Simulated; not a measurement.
# Mg2Sn4Se8, a composed functional: a self-consistent calculation at fixed positions

Program: an electronic-structure code (development build), plane waves with its own PAW datasets. The cell is a known structure type with other elements put in, at an estimated volume. It was generated, and needn't be a real material.

## Input

Lengths are in Å, energies in eV and positions fractional. Keys for the starting density, mixing and convergence are left out.

```yaml
crystal:
  lattice:
    - [0.0, 5.523347, 5.523347]
    - [5.523347, 0.0, 5.523347]
    - [5.523347, 5.523347, 0.0]
  atoms:
    - { symbol: Mg, position: [0.0, 0.0, 0.0] }
    - { symbol: Mg, position: [0.25, 0.25, 0.25] }
    - { symbol: Sn, position: [0.625, 0.625, 0.625] }
    - { symbol: Sn, position: [0.125, 0.625, 0.625] }
    - { symbol: Sn, position: [0.625, 0.625, 0.125] }
    - { symbol: Sn, position: [0.625, 0.125, 0.625] }
    - { symbol: Se, position: [0.384, 0.384, 0.384] }
    - { symbol: Se, position: [0.402, 0.866, 0.866] }
    - { symbol: Se, position: [0.384, 0.384, 0.848] }
    - { symbol: Se, position: [0.866, 0.402, 0.866] }
    - { symbol: Se, position: [0.848, 0.384, 0.384] }
    - { symbol: Se, position: [0.866, 0.866, 0.866] }
    - { symbol: Se, position: [0.384, 0.848, 0.384] }
    - { symbol: Se, position: [0.866, 0.866, 0.402] }
kpoints:
  mp_grid: { grid: [3, 3, 3], shift: [0.0, 0.0, 0.0] }
magnetization:
  spin_polarized: false
scf:
  occupations: { method: cold, width: 0.2961 }
  lower_state_search: "off"
hamiltonian:
  pseudopotentials: { kind: paw }
  xc: { exchange: { b88: 0.46, rpbe: 0.54 }, correlation: pbe }
basis:
  ecutwfc: 420
```

## Result

- Free energy: -71829.5089 eV per cell, -5130.6792 eV per atom (its zero depends on the PAW datasets)
- Energy extrapolated to zero smearing: -71829.4737 eV per cell
- Valence electrons: 204
- k-points at the start of the run: 4
- Spin: not polarised

Electrons near each atom are the smooth valence density's integral over a sphere (radii in Å: Mg 1.40, Sn 1.40, Se 1.40). The spheres may overlap, only waves up to 11 Å⁻¹ are summed, and the values aren't ionic charges.

| Atom | Electrons |
|---|---|
| Mg 1 | 8.99 |
| Mg 2 | 8.99 |
| Sn 3 | 12.34 |
| Sn 4 | 12.34 |
| Sn 5 | 12.34 |
| Sn 6 | 12.34 |
| Se 7 | 15.19 |
| Se 8 | 15.19 |
| Se 9 | 15.19 |
| Se 10 | 15.19 |
| Se 11 | 15.19 |
| Se 12 | 15.19 |
| Se 13 | 15.19 |
| Se 14 | 15.19 |

Long-wave Fourier components of the smooth valence density, as its integral over the cell times exp(-iG·r), in electrons:

| h k l | d, Å | Re | Im |
|---|---|---|---|
| 0 0 1 | 6.378 | -15.0 | 15.0 |
| 0 1 0 | 6.378 | -15.0 | 15.0 |
| 1 0 0 | 6.378 | -15.0 | 15.0 |
| 1 1 1 | 6.378 | -15.0 | -15.0 |
| 0 1 -1 | 3.906 | 16.8 | 0.00 |
| 1 0 -1 | 3.906 | 16.8 | 0.00 |
| 1 1 2 | 3.906 | 16.8 | 0.00 |
| 1 2 1 | 3.906 | 16.8 | 0.00 |
| 1 -1 0 | 3.906 | 16.8 | 0.00 |
| 2 1 1 | 3.906 | 16.8 | 0.00 |
| 0 1 2 | 3.331 | 17.9 | 17.9 |
| 0 2 1 | 3.331 | 17.9 | 17.9 |
| 1 0 2 | 3.331 | 17.9 | 17.9 |
| 1 -1 1 | 3.331 | 17.9 | -17.9 |

This state isn't known to be the ground state.
